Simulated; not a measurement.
# Y2Ge2Ti2, r2SCAN: a self-consistent calculation at fixed positions

Program: an electronic-structure code (development build), plane waves with its own PAW datasets. The cell is a slab in vacuum. It was generated, and needn't be a real material.

## Input

Lengths are in Å, energies in eV and positions fractional. Keys for the starting density, mixing and convergence are left out.

```yaml
crystal:
  lattice:
    - [4.001753, 0.0, 0.0]
    - [-9.5e-05, -3.999844, 0.0]
    - [0.0, 0.0, 22.39540512]
  atoms:
    - { symbol: "Y", position: [0.202951, 0.251191, 0.59322441], spin: 0.0 }
    - { symbol: "Y", position: [0.674988, 0.751877, 0.47934073], spin: 0.0 }
    - { symbol: Ge, position: [0.21603, 0.182457, 0.45456768], spin: 0.0 }
    - { symbol: Ge, position: [0.701155, 0.793355, 0.62045786], spin: 0.0 }
    - { symbol: Ti, position: [0.261087, 0.748207, 0.38489149], spin: 1.0 }
    - { symbol: Ti, position: [0.807589, 0.2384, 0.37954214], spin: 1.0 }
kpoints:
  mp_grid: { grid: [5, 5, 1], shift: [0.0, 0.0, 0.0] }
magnetization:
  spin_polarized: true
scf:
  occupations: { method: fermi_dirac }
hamiltonian:
  pseudopotentials: { kind: paw }
  xc: r2scan
efield:
  axis: 3
  dipole_correction: true
  amplitude: 0.131
basis:
  ecutwfc: 500
```

## Result

- Free energy: -21333.1898 eV per cell, -3555.5316 eV per atom (its zero depends on the PAW datasets)
- Energy extrapolated to zero smearing: -21333.1147 eV per cell
- Valence electrons: 74
- k-points at the start of the run: 13
- Spin: collinear
- Total spin moment of the cell: about 3.7 μB

Electrons near each atom are the smooth valence density's integral over a sphere (radii in Å: Y 1.40, Ge 1.40, Ti 1.40). The spheres may overlap, only waves up to 11 Å⁻¹ are summed, and the values aren't ionic charges. The spin moments are the program's own, from other spheres that don't overlap.

| Atom | Electrons | Spin moment, μB |
|---|---|---|
| Y 1 | 8.84 | 0.03 |
| Y 2 | 9.12 | 0.08 |
| Ge 3 | 13.58 | -0.04 |
| Ge 4 | 12.92 | 0.03 |
| Ti 5 | 11.07 | 0.96 |
| Ti 6 | 10.96 | 1.00 |

Long-wave Fourier components of the smooth valence density, as the integral over the cell of the density times exp(-iG·r), in electrons:

| h k l | d, Å | Re | Im |
|---|---|---|---|
| 0 0 1 | 22.395 | -60.7 | -5.80 |
| 0 0 2 | 11.198 | 28.2 | 9.82 |
| 0 0 3 | 7.465 | 5.89 | -11.6 |
| 0 0 4 | 5.599 | -25.6 | 11.8 |
| 0 0 5 | 4.479 | 25.1 | -11.8 |
| 1 0 0 | 4.002 | 0.36 | -1.10 |
| 0 1 0 | 4.000 | 8.32 | 0.87 |
| 1 0 1 | 3.939 | -6.36 | -0.65 |
| 1 0 -1 | 3.939 | 6.00 | 5.87 |
| 0 1 1 | 3.938 | -12.9 | 0.81 |
| 0 1 -1 | 3.938 | -1.34 | 0.12 |
| 1 0 2 | 3.768 | 9.09 | -1.23 |
| 1 0 -2 | 3.768 | -9.74 | -10.3 |
| 0 1 2 | 3.767 | 12.3 | -3.30 |

This state isn't known to be the ground state.
